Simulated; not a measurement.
# Nd4As4Se3S, r2SCAN: a self-consistent calculation at fixed positions

Program: an electronic-structure code (development build), plane waves with its own PAW datasets. The cell is a crystal's, with a point defect. It was generated, and needn't be a real material.

## Input

Lengths are in Å, energies in eV and positions fractional. Keys for the starting density, mixing and convergence are left out.

```yaml
crystal:
  lattice:
    - [7.381368, 0.121009, -0.107718]
    - [0.064513, 4.062469, -0.007175]
    - [-0.141297, -0.017653, 10.105421]
  atoms:
    - { symbol: Nd, position: [0.23052, 0.254276, 0.347099] }
    - { symbol: Nd, position: [0.288433, 0.750039, 0.841167] }
    - { symbol: Nd, position: [0.726785, 0.256072, 0.15837] }
    - { symbol: Nd, position: [0.763913, 0.753227, 0.647651] }
    - { symbol: As, position: [0.073641, 0.260385, 0.037022] }
    - { symbol: As, position: [0.418372, 0.772488, 0.533937] }
    - { symbol: As, position: [0.583379, 0.239889, 0.472363] }
    - { symbol: As, position: [0.91617, 0.742514, 0.961652] }
    - { symbol: Se, position: [0.075392, 0.268375, 0.649068] }
    - { symbol: Se, position: [0.415432, 0.752812, 0.141791] }
    - { symbol: S, position: [0.594396, 0.238762, 0.839577] }
    - { symbol: Se, position: [0.916053, 0.768026, 0.355835] }
kpoints:
  mp_grid: { grid: [3, 5, 2], shift: [0.5, 0.0, 0.5] }
magnetization:
  spin_polarized: false
scf:
  occupations: { method: fermi_dirac }
  lower_state_search: standard
hamiltonian:
  pseudopotentials: { kind: paw }
  xc: r2scan
basis:
  ecutwfc: 500
```

## Result

- Free energy: -66186.4239 eV per cell, -5515.5353 eV per atom (its zero depends on the PAW datasets)
- Energy extrapolated to zero smearing: -66185.7002 eV per cell
- Valence electrons: 170
- k-points at the start of the run: 15
- Spin: not polarised

Electrons near each atom are the smooth valence density's integral over a sphere (radii in Å: Nd 1.40, As 1.40, Se 1.40, S 1.32). The spheres may overlap, only waves up to 11 Å⁻¹ are summed, and the values aren't ionic charges.

| Atom | Electrons |
|---|---|
| Nd 1 | 11.45 |
| Nd 2 | 11.38 |
| Nd 3 | 11.42 |
| Nd 4 | 11.47 |
| As 5 | 14.17 |
| As 6 | 14.24 |
| As 7 | 14.23 |
| As 8 | 14.13 |
| Se 9 | 15.03 |
| Se 10 | 15.04 |
| S 11 | 5.25 |
| Se 12 | 15.05 |

Long-wave Fourier components of the smooth valence density, as its integral over the cell times exp(-iG·r), in electrons:

| h k l | d, Å | Re | Im |
|---|---|---|---|
| 0 0 1 | 10.102 | -7.34 | -6.49 |
| 1 0 0 | 7.376 | 7.12 | -2.69 |
| 1 0 -1 | 6.040 | 13.8 | -8.36 |
| 1 0 1 | 5.878 | 19.5 | 1.72 |
| 0 0 2 | 5.051 | 19.4 | -10.2 |
| 1 0 -2 | 4.224 | -5.17 | -6.12 |
| 1 0 2 | 4.113 | 0.78 | 10.0 |
| 0 1 0 | 4.061 | 1.20 | 8.84 |
| 0 1 -1 | 3.772 | 1.20 | 6.84 |
| 0 1 1 | 3.764 | -8.07 | 4.10 |
| 2 0 0 | 3.688 | 13.9 | 9.70 |
| 1 1 0 | 3.607 | -6.86 | -8.21 |
| 1 -1 0 | 3.510 | -0.16 | 10.2 |
| 2 0 -1 | 3.497 | -13.1 | 8.16 |

This state isn't known to be the ground state.
